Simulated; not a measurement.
# Rb2Fe2Cl6, LDA +U: a self-consistent calculation at fixed positions

Program: an electronic-structure code (development build), plane waves with its own PAW datasets. The cell is a known structure type with other elements put in, at an estimated volume. It was generated, and needn't be a real material.

## Input

Lengths are in Å, energies in eV and positions fractional. Keys for the starting density, mixing and convergence are left out.

```yaml
crystal:
  lattice:
    - [7.16889849, 0.0, 0.0]
    - [-3.58444874, 6.20845, 0.0]
    - [0.0, 0.0, 5.94225791]
  symmetry: { detect: false, time_reversal: true }
  atoms:
    - { symbol: Rb, position: [0.3333, 0.6667, 0.75] }
    - { symbol: Rb, position: [0.6666, 0.3333, 0.25] }
    - { symbol: Fe, position: [0.0, 0.0, 0.0], spin: 4.0 }
    - { symbol: Fe, position: [0.0, 0.0, 0.5], spin: 4.0 }
    - { symbol: Cl, position: [0.15346, 0.30692, 0.25] }
    - { symbol: Cl, position: [0.84654, 0.15346, 0.75] }
    - { symbol: Cl, position: [0.69308, 0.84654, 0.25] }
    - { symbol: Cl, position: [0.84654, 0.69308, 0.75] }
    - { symbol: Cl, position: [0.15346, 0.84654, 0.25] }
    - { symbol: Cl, position: [0.30692, 0.15346, 0.75] }
kpoints:
  mp_grid: { grid: [3, 3, 3], shift: [0.0, 0.0, 0.0] }
magnetization:
  spin_polarized: true
  magnetic_field: 38.69
scf:
  occupations: { method: fermi_dirac }
  lower_state_search: standard
hamiltonian:
  pseudopotentials: { kind: paw }
  xc: lda
  hubbard:
    projectors: all-electron-ortho-atomic
    sites: [{ species: Fe, l: d, u_eff: 5.52 }]
basis:
  ecutwfc: 420
```

## Result

- Free energy: -21454.6764 eV per cell, -2145.4676 eV per atom (its zero depends on the PAW datasets)
- Energy extrapolated to zero smearing: -21454.6764 eV per cell
- Valence electrons: 92
- k-points at the start of the run: 14
- Spin: collinear
- Total spin moment of the cell: about 0.0 μB

Electrons near each atom are the smooth valence density's integral over a sphere (radii in Å: Rb 1.40, Fe 1.40, Cl 1.28). The spheres may overlap, only waves up to 11 Å⁻¹ are summed, and the values aren't ionic charges. The spin moments are the program's own, from other spheres that don't overlap.

| Atom | Electrons | Spin moment, μB |
|---|---|---|
| Rb 1 | 7.42 | 0.00 |
| Rb 2 | 7.42 | 0.00 |
| Fe 3 | 15.33 | -3.52 |
| Fe 4 | 15.33 | 3.52 |
| Cl 5 | 6.25 | 0.01 |
| Cl 6 | 6.25 | 0.00 |
| Cl 7 | 6.25 | -0.01 |
| Cl 8 | 6.25 | 0.01 |
| Cl 9 | 6.25 | 0.00 |
| Cl 10 | 6.25 | -0.01 |

Long-wave Fourier components of the smooth valence density, as its integral over the cell times exp(-iG·r), in electrons:

| h k l | d, Å | Re | Im |
|---|---|---|---|
| 0 1 0 | 6.208 | 31.2 | 0.00 |
| 1 0 0 | 6.208 | 31.2 | 0.00 |
| 1 -1 0 | 6.208 | 31.2 | 0.00 |
| 0 1 1 | 4.293 | -3.03 | 0.00 |
| 0 1 -1 | 4.293 | 2.97 | 0.00 |
| 1 0 1 | 4.293 | 3.02 | 0.00 |
| 1 0 -1 | 4.293 | -2.97 | 0.00 |
| 1 -1 1 | 4.293 | -3.00 | 0.00 |
| 1 -1 -1 | 4.293 | 3.00 | 0.00 |
| 1 1 0 | 3.584 | 26.5 | 0.00 |
| 1 -2 0 | 3.584 | 26.5 | 0.00 |
| 2 -1 0 | 3.584 | 26.5 | 0.01 |
| 0 2 0 | 3.104 | 7.98 | 0.00 |
| 2 0 0 | 3.104 | 7.98 | 0.00 |

This state isn't known to be the ground state.
